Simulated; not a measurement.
# Rb4Dy2Mn4, r2SCAN: a self-consistent calculation at fixed positions

Program: an electronic-structure code (development build), plane waves with its own PAW datasets. The cell is a known structure type with other elements put in, at an estimated volume. It was generated, and needn't be a real material.

## Input

Lengths are in Å, energies in eV and positions fractional. Keys for the starting density, mixing and convergence are left out.

```yaml
crystal:
  lattice:
    - [9.89450792, 0.0, 0.0]
    - [-2.47362698, 4.28445161, 0.0]
    - [0.0, 0.0, 7.76547457]
  atoms:
    - { symbol: Rb, position: [0.16665, 0.6667, 0.2585] }
    - { symbol: Rb, position: [0.66665, 0.6667, 0.2585] }
    - { symbol: Rb, position: [0.33335, 0.3333, 0.7415] }
    - { symbol: Rb, position: [0.83335, 0.3333, 0.7415] }
    - { symbol: Dy, position: [0.0, 0.0, 0.0] }
    - { symbol: Dy, position: [0.5, 0.0, 0.0] }
    - { symbol: Mn, position: [0.16665, 0.6667, 0.6459] }
    - { symbol: Mn, position: [0.66665, 0.6667, 0.6459] }
    - { symbol: Mn, position: [0.33335, 0.3333, 0.3541] }
    - { symbol: Mn, position: [0.83335, 0.3333, 0.3541] }
kpoints:
  mp_grid: { grid: [2, 4, 3], shift: [0.0, 0.0, 0.0] }
magnetization:
  spin_polarized: true
scf:
  occupations: { method: fermi_dirac }
hamiltonian:
  pseudopotentials: { kind: paw }
  xc: r2scan
basis:
  ecutwfc: 500
```

## Result

- Free energy: -49949.4654 eV per cell, -4994.9465 eV per atom (its zero depends on the PAW datasets)
- Energy extrapolated to zero smearing: -49949.1879 eV per cell
- Valence electrons: 136
- k-points at the start of the run: 14 (the crystal's symmetry wasn't imposed)
- Spin: collinear
- Total spin moment of the cell: about 6.6 μB

Electrons near each atom are the smooth valence density's integral over a sphere (radii in Å: Rb 1.40, Dy 1.40, Mn 1.40). The spheres may overlap, only waves up to 11 Å⁻¹ are summed, and the values aren't ionic charges. The spin moments are the program's own, from other spheres that don't overlap.

| Atom | Electrons | Spin moment, μB |
|---|---|---|
| Rb 1 | 7.60 | -0.02 |
| Rb 2 | 7.60 | -0.02 |
| Rb 3 | 7.60 | -0.02 |
| Rb 4 | 7.60 | -0.02 |
| Dy 5 | 17.76 | -4.71 |
| Dy 6 | 17.76 | -4.71 |
| Mn 7 | 13.85 | 4.28 |
| Mn 8 | 13.85 | 4.28 |
| Mn 9 | 13.85 | 4.28 |
| Mn 10 | 13.85 | 4.28 |

Long-wave Fourier components of the smooth valence density, as its integral over the cell times exp(-iG·r), in electrons:

| h k l | d, Å | Re | Im |
|---|---|---|---|
| 0 0 1 | 7.766 | 0.60 | 0.00 |
| 0 1 0 | 4.285 | -5.45 | 0.00 |
| 2 0 0 | 4.284 | -5.45 | 0.00 |
| 2 -1 0 | 4.284 | -5.49 | 0.00 |
| 0 0 2 | 3.883 | -4.03 | 0.00 |
| 0 1 1 | 3.751 | 29.3 | 0.00 |
| 0 1 -1 | 3.751 | 57.2 | 0.00 |
| 2 0 1 | 3.751 | 57.2 | 0.00 |
| 2 0 -1 | 3.751 | 29.3 | 0.00 |
| 2 -1 1 | 3.751 | 29.3 | 0.00 |
| 2 -1 -1 | 3.751 | 57.2 | 0.00 |
| 0 1 2 | 2.877 | 69.6 | 0.00 |
| 0 1 -2 | 2.877 | 5.62 | 0.00 |
| 2 0 2 | 2.877 | 5.62 | 0.00 |

This state isn't known to be the ground state. An open f shell has many self-consistent states, and a run often ends in a higher one.
